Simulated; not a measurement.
# HgTb, a composed functional: a self-consistent calculation at fixed positions

Program: an electronic-structure code (development build), plane waves with its own PAW datasets. The cell is a known structure type with other elements put in, at an estimated volume. It was generated, and needn't be a real material.

## Input

Lengths are in Å, energies in eV and positions fractional. Keys for the starting density, mixing and convergence are left out.

```yaml
crystal:
  lattice:
    - [3.358934, 0.0, 0.0]
    - [0.0, 3.358934, 0.0]
    - [0.0, 0.0, 4.450827]
  atoms:
    - { symbol: Hg, position: [0.0, 0.0, 0.0] }
    - { symbol: Tb, position: [0.5, 0.5, 0.5] }
kpoints:
  mp_grid: { grid: [5, 5, 4], shift: [0.0, 0.0, 0.5] }
magnetization:
  spin_polarized: false
scf:
  occupations: { method: fermi_dirac }
  lower_state_search: standard
hamiltonian:
  pseudopotentials: { kind: paw }
  xc: { exchange: r2scan, correlation: pbe }
basis:
  ecutwfc: 500
```

## Result

- Free energy: -23777.0335 eV per cell, -11888.5168 eV per atom (its zero depends on the PAW datasets)
- Energy extrapolated to zero smearing: -23776.9678 eV per cell
- Valence electrons: 39
- k-points at the start of the run: 50 (the crystal's symmetry wasn't imposed)
- Spin: not polarised

Electrons near each atom are the smooth valence density's integral over a sphere (radii in Å: Hg 1.40, Tb 1.40). The spheres may overlap, only waves up to 11 Å⁻¹ are summed, and the values aren't ionic charges.

| Atom | Electrons |
|---|---|
| Hg 1 | 18.69 |
| Tb 2 | 16.78 |

Long-wave Fourier components of the smooth valence density, as the integral over the cell of the density times exp(-iG·r), in electrons:

| h k l | d, Å | Re | Im |
|---|---|---|---|
| 0 0 1 | 4.451 | 1.34 | 0.00 |
| 0 1 0 | 3.359 | 1.21 | 0.00 |
| 1 0 0 | 3.359 | 1.21 | 0.00 |
| 0 1 1 | 2.681 | 21.7 | 0.00 |
| 0 1 -1 | 2.681 | 21.7 | 0.00 |
| 1 0 1 | 2.681 | 21.8 | 0.00 |
| 1 0 -1 | 2.681 | 21.8 | 0.00 |
| 1 1 0 | 2.375 | 19.3 | 0.00 |
| 1 -1 0 | 2.375 | 19.3 | 0.00 |
| 0 0 2 | 2.225 | 17.8 | 0.00 |
| 0 1 2 | 1.855 | -0.13 | 0.00 |
| 0 1 -2 | 1.855 | -0.13 | 0.00 |
| 1 0 2 | 1.855 | -0.14 | 0.00 |
| 1 0 -2 | 1.855 | -0.14 | 0.00 |

This state isn't known to be the ground state. Spin polarisation was switched off, and a magnetic state may lie much lower.
